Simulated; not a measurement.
# Ni2TiGa, PBE: a self-consistent calculation at fixed positions

Program: an electronic-structure code (development build), plane waves with its own PAW datasets. The cell is strained, with displaced atoms. It was generated, and needn't be a real material.

## Input

Lengths are in Å, energies in eV and positions fractional. Keys for the starting density, mixing and convergence are left out.

```yaml
crystal:
  lattice:
    - [0.004148, 2.962319, 3.008929]
    - [2.969022, 0.038503, 2.974574]
    - [3.008186, 2.967128, -0.00066]
  atoms:
    - { symbol: Ni, position: [0.251062, 0.231111, 0.243114] }
    - { symbol: Ni, position: [0.754535, 0.757678, 0.749265] }
    - { symbol: Ti, position: [0.496352, 0.516106, 0.517754] }
    - { symbol: Ga, position: [0.001762, 0.979633, 0.994485] }
kpoints:
  mp_grid: { grid: [5, 5, 5], shift: [0.0, 0.5, 0.5] }
magnetization:
  spin_polarized: false
scf:
  occupations: { method: fermi_dirac }
  lower_state_search: "off"
hamiltonian:
  pseudopotentials: { kind: paw }
  xc: pbe
basis:
  ecutwfc: 420
```

## Result

- Free energy: -17964.2001 eV per cell, -4491.0500 eV per atom (its zero depends on the PAW datasets)
- Energy extrapolated to zero smearing: -17964.1526 eV per cell
- Valence electrons: 61
- k-points at the start of the run: 63
- Spin: not polarised

Electrons near each atom are the smooth valence density's integral over a sphere (radii in Å: Ni 1.38, Ti 1.40, Ga 1.40). The spheres may overlap, only waves up to 11 Å⁻¹ are summed, and the values aren't ionic charges.

| Atom | Electrons |
|---|---|
| Ni 1 | 17.91 |
| Ni 2 | 17.88 |
| Ti 3 | 11.11 |
| Ga 4 | 12.46 |

Long-wave Fourier components of the smooth valence density, as the integral over the cell of the density times exp(-iG·r), in electrons:

| h k l | d, Å | Re | Im |
|---|---|---|---|
| 0 0 1 | 3.451 | 2.31 | 1.26 |
| 1 1 1 | 3.451 | -1.57 | 2.88 |
| 1 0 0 | 3.444 | 2.02 | -0.30 |
| 0 1 0 | 3.392 | 4.09 | 2.14 |
| 1 1 0 | 2.992 | -10.8 | 0.01 |
| 0 1 1 | 2.986 | -11.0 | -1.69 |
| 1 0 1 | 2.945 | -10.9 | -0.60 |
| 1 0 -1 | 2.126 | 34.3 | -0.56 |
| 1 1 2 | 2.112 | 33.6 | 1.24 |
| 2 1 1 | 2.111 | 33.9 | 0.68 |
| 1 2 1 | 2.101 | 33.0 | 2.16 |
| 0 1 -1 | 2.087 | 33.7 | 0.96 |
| 1 -1 0 | 2.082 | 33.5 | -1.51 |
| 2 1 0 | 1.810 | 0.14 | 0.91 |

This state isn't known to be the ground state. Spin polarisation was switched off, and a magnetic state may lie much lower.
